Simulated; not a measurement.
# La2Ge2O2P2, r2SCAN: a self-consistent calculation at fixed positions

Program: an electronic-structure code (development build), plane waves with its own PAW datasets. The cell is a known structure type with other elements put in, then strained and with its atoms displaced. It was generated, and needn't be a real material.

## Input

Lengths are in Å, energies in eV and positions fractional. Keys for the starting density, mixing and convergence are left out.

```yaml
crystal:
  lattice:
    - [4.132976, 0.10263, 0.175842]
    - [0.10263, 4.246411, -0.051882]
    - [0.352023, -0.103863, 8.832118]
  atoms:
    - { symbol: La, position: [0.187778, 0.300247, 0.158933] }
    - { symbol: La, position: [0.766374, 0.738542, 0.844152] }
    - { symbol: Ge, position: [0.718418, 0.294219, 0.534527] }
    - { symbol: Ge, position: [0.322422, 0.77688, 0.543193] }
    - { symbol: O, position: [0.706917, 0.246108, 0.00157] }
    - { symbol: O, position: [0.271243, 0.720317, 0.992684] }
    - { symbol: P, position: [0.256785, 0.286923, 0.607746] }
    - { symbol: P, position: [0.722889, 0.766804, 0.397753] }
kpoints:
  mp_grid: { grid: [5, 4, 2], shift: [0.0, 0.5, 0.0] }
magnetization:
  spin_polarized: false
scf:
  occupations: { method: fermi_dirac }
  lower_state_search: "off"
hamiltonian:
  pseudopotentials: { kind: paw }
  xc: r2scan
basis:
  ecutwfc: 500
```

## Result

- Free energy: -23794.2123 eV per cell, -2974.2765 eV per atom (its zero depends on the PAW datasets)
- Energy extrapolated to zero smearing: -23794.1664 eV per cell
- Valence electrons: 72
- k-points at the start of the run: 20
- Spin: not polarised

Electrons near each atom are the smooth valence density's integral over a sphere (radii in Å: La 1.40, Ge 1.40, O 0.95, P 1.39). The spheres may overlap, only waves up to 11 Å⁻¹ are summed, and the values aren't ionic charges.

| Atom | Electrons |
|---|---|
| La 1 | 8.11 |
| La 2 | 8.15 |
| Ge 3 | 13.78 |
| Ge 4 | 13.89 |
| O 5 | 5.64 |
| O 6 | 5.66 |
| P 7 | 5.49 |
| P 8 | 4.99 |

Long-wave Fourier components of the smooth valence density, as its integral over the cell times exp(-iG·r), in electrons:

| h k l | d, Å | Re | Im |
|---|---|---|---|
| 0 0 1 | 8.807 | -10.6 | 6.68 |
| 0 0 2 | 4.403 | 27.6 | -10.3 |
| 0 1 0 | 4.241 | -4.90 | 0.61 |
| 1 0 0 | 4.119 | -6.96 | 1.20 |
| 0 1 -1 | 3.862 | 6.15 | -0.41 |
| 1 0 1 | 3.856 | 1.63 | -3.77 |
| 0 1 1 | 3.781 | -7.16 | 0.21 |
| 1 0 -1 | 3.617 | 10.9 | 1.94 |
| 1 0 2 | 3.141 | -19.8 | 3.01 |
| 0 1 -2 | 3.097 | 9.63 | -1.95 |
| 1 1 0 | 3.032 | 14.9 | -4.72 |
| 0 1 2 | 3.014 | -11.3 | 1.47 |
| 0 0 3 | 2.936 | -11.3 | 13.3 |
| 1 1 1 | 2.905 | -8.55 | 11.6 |

This state isn't known to be the ground state.
